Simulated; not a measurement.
# Os2Sb4, PBE: a self-consistent calculation at fixed positions

Program: an electronic-structure code (development build), plane waves with its own PAW datasets. The cell is strained, with displaced atoms. It was generated, and needn't be a real material.

## Input

Lengths are in Å, energies in eV and positions fractional. Keys for the starting density, mixing and convergence are left out.

```yaml
crystal:
  lattice:
    - [6.011191, -0.091066, 0.158706]
    - [-0.102691, 6.655458, 0.103071]
    - [0.085643, 0.049324, 3.230452]
  atoms:
    - { symbol: Os, position: [0.966006, 0.999836, 0.037125] }
    - { symbol: Os, position: [0.509235, 0.511494, 0.51801] }
    - { symbol: Sb, position: [0.160899, 0.362865, 0.039727] }
    - { symbol: Sb, position: [0.813677, 0.629292, 0.975939] }
    - { symbol: Sb, position: [0.704179, 0.128675, 0.47861] }
    - { symbol: Sb, position: [0.333416, 0.869225, 0.504278] }
kpoints:
  mp_grid: { grid: [3, 3, 6], shift: [0.5, 0.5, 0.0] }
magnetization:
  spin_polarized: false
scf:
  occupations: { method: fermi_dirac }
  lower_state_search: "off"
hamiltonian:
  pseudopotentials: { kind: paw }
  xc: pbe
basis:
  ecutwfc: 420
```

## Result

- Free energy: -48705.1437 eV per cell, -8117.5240 eV per atom (its zero depends on the PAW datasets)
- Energy extrapolated to zero smearing: -48705.1300 eV per cell
- Valence electrons: 92
- k-points at the start of the run: 28
- Spin: not polarised

Electrons near each atom are the smooth valence density's integral over a sphere (radii in Å: Os 1.40, Sb 1.40). The spheres may overlap, only waves up to 11 Å⁻¹ are summed, and the values aren't ionic charges.

| Atom | Electrons |
|---|---|
| Os 1 | 15.17 |
| Os 2 | 14.94 |
| Sb 3 | 13.20 |
| Sb 4 | 13.41 |
| Sb 5 | 13.56 |
| Sb 6 | 13.17 |

Long-wave Fourier components of the smooth valence density, as its integral over the cell times exp(-iG·r), in electrons:

| h k l | d, Å | Re | Im |
|---|---|---|---|
| 0 1 0 | 6.651 | 0.47 | 0.73 |
| 1 0 0 | 6.003 | 1.43 | 5.91 |
| 1 -1 0 | 4.528 | 11.0 | 5.95 |
| 1 1 0 | 4.387 | 11.1 | -2.27 |
| 0 2 0 | 3.325 | 16.8 | -1.66 |
| 0 0 1 | 3.226 | -0.49 | -3.10 |
| 2 0 0 | 3.001 | -4.60 | 3.98 |
| 1 -2 0 | 2.949 | -31.7 | 2.71 |
| 0 1 1 | 2.940 | -9.43 | -4.21 |
| 1 0 1 | 2.907 | 30.6 | -2.07 |
| 1 2 0 | 2.870 | 30.0 | 3.79 |
| 0 1 -1 | 2.867 | -2.18 | 2.24 |
| 1 0 -1 | 2.780 | 31.7 | 4.60 |
| 2 -1 0 | 2.769 | 16.4 | 5.90 |

This state isn't known to be the ground state.
